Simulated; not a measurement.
# Ge8Mo4, PBE: a self-consistent calculation at fixed positions

Program: an electronic-structure code (development build), plane waves with its own PAW datasets. The cell is strained, with displaced atoms. It was generated, and needn't be a real material.

## Input

Lengths are in Å, energies in eV and positions fractional. Keys for the starting density, mixing and convergence are left out.

```yaml
crystal:
  lattice:
    - [6.289039, 0.004414, -0.03191]
    - [0.002401, 3.430062, 0.001994]
    - [-0.043174, 0.004958, 8.543378]
  atoms:
    - { symbol: Ge, position: [0.876721, 0.278317, 0.030155] }
    - { symbol: Ge, position: [0.623373, 0.702477, 0.532633] }
    - { symbol: Ge, position: [0.341061, 0.272946, 0.464381] }
    - { symbol: Ge, position: [0.107026, 0.719691, 0.952491] }
    - { symbol: Mo, position: [0.257377, 0.240692, 0.165633] }
    - { symbol: Mo, position: [0.237159, 0.763412, 0.65897] }
    - { symbol: Mo, position: [0.752112, 0.24137, 0.326535] }
    - { symbol: Mo, position: [0.758079, 0.747863, 0.807626] }
    - { symbol: Ge, position: [0.941049, 0.229432, 0.629848] }
    - { symbol: Ge, position: [0.548277, 0.705491, 0.146747] }
    - { symbol: Ge, position: [0.456065, 0.228688, 0.85353] }
    - { symbol: Ge, position: [0.078069, 0.723179, 0.373307] }
kpoints:
  mp_grid: { grid: [3, 5, 2], shift: [0.5, 0.5, 0.0] }
magnetization:
  spin_polarized: false
scf:
  occupations: { method: fermi_dirac }
  lower_state_search: "off"
hamiltonian:
  pseudopotentials: { kind: paw }
  xc: pbe
basis:
  ecutwfc: 420
```

## Result

- Free energy: -54183.7540 eV per cell, -4515.3128 eV per atom (its zero depends on the PAW datasets)
- Energy extrapolated to zero smearing: -54183.7304 eV per cell
- Valence electrons: 168
- k-points at the start of the run: 16
- Spin: not polarised

Electrons near each atom are the smooth valence density's integral over a sphere (radii in Å: Ge 1.40, Mo 1.40). The spheres may overlap, only waves up to 11 Å⁻¹ are summed, and the values aren't ionic charges.

| Atom | Electrons |
|---|---|
| Ge 1 | 13.46 |
| Ge 2 | 13.44 |
| Ge 3 | 13.59 |
| Ge 4 | 13.49 |
| Mo 5 | 12.89 |
| Mo 6 | 13.06 |
| Mo 7 | 12.81 |
| Mo 8 | 13.05 |
| Ge 9 | 13.33 |
| Ge 10 | 13.23 |
| Ge 11 | 13.06 |
| Ge 12 | 13.33 |

Long-wave Fourier components of the smooth valence density, as its integral over the cell times exp(-iG·r), in electrons:

| h k l | d, Å | Re | Im |
|---|---|---|---|
| 0 0 1 | 8.543 | -4.39 | 1.67 |
| 1 0 0 | 6.289 | 2.95 | -1.81 |
| 1 0 -1 | 5.089 | 5.21 | 0.05 |
| 1 0 1 | 5.040 | -0.23 | 6.01 |
| 0 0 2 | 4.271 | 10.9 | -0.49 |
| 1 0 -2 | 3.550 | 7.59 | -5.71 |
| 1 0 2 | 3.517 | 4.22 | -1.93 |
| 0 1 0 | 3.430 | -8.63 | -0.69 |
| 0 1 1 | 3.184 | -8.29 | 2.43 |
| 0 1 -1 | 3.182 | 7.84 | -6.78 |
| 2 0 0 | 3.144 | -4.35 | -2.14 |
| 1 1 0 | 3.013 | 1.80 | -1.28 |
| 1 -1 0 | 3.010 | 0.60 | -1.95 |
| 2 0 -1 | 2.961 | 17.4 | 0.54 |

This state isn't known to be the ground state.
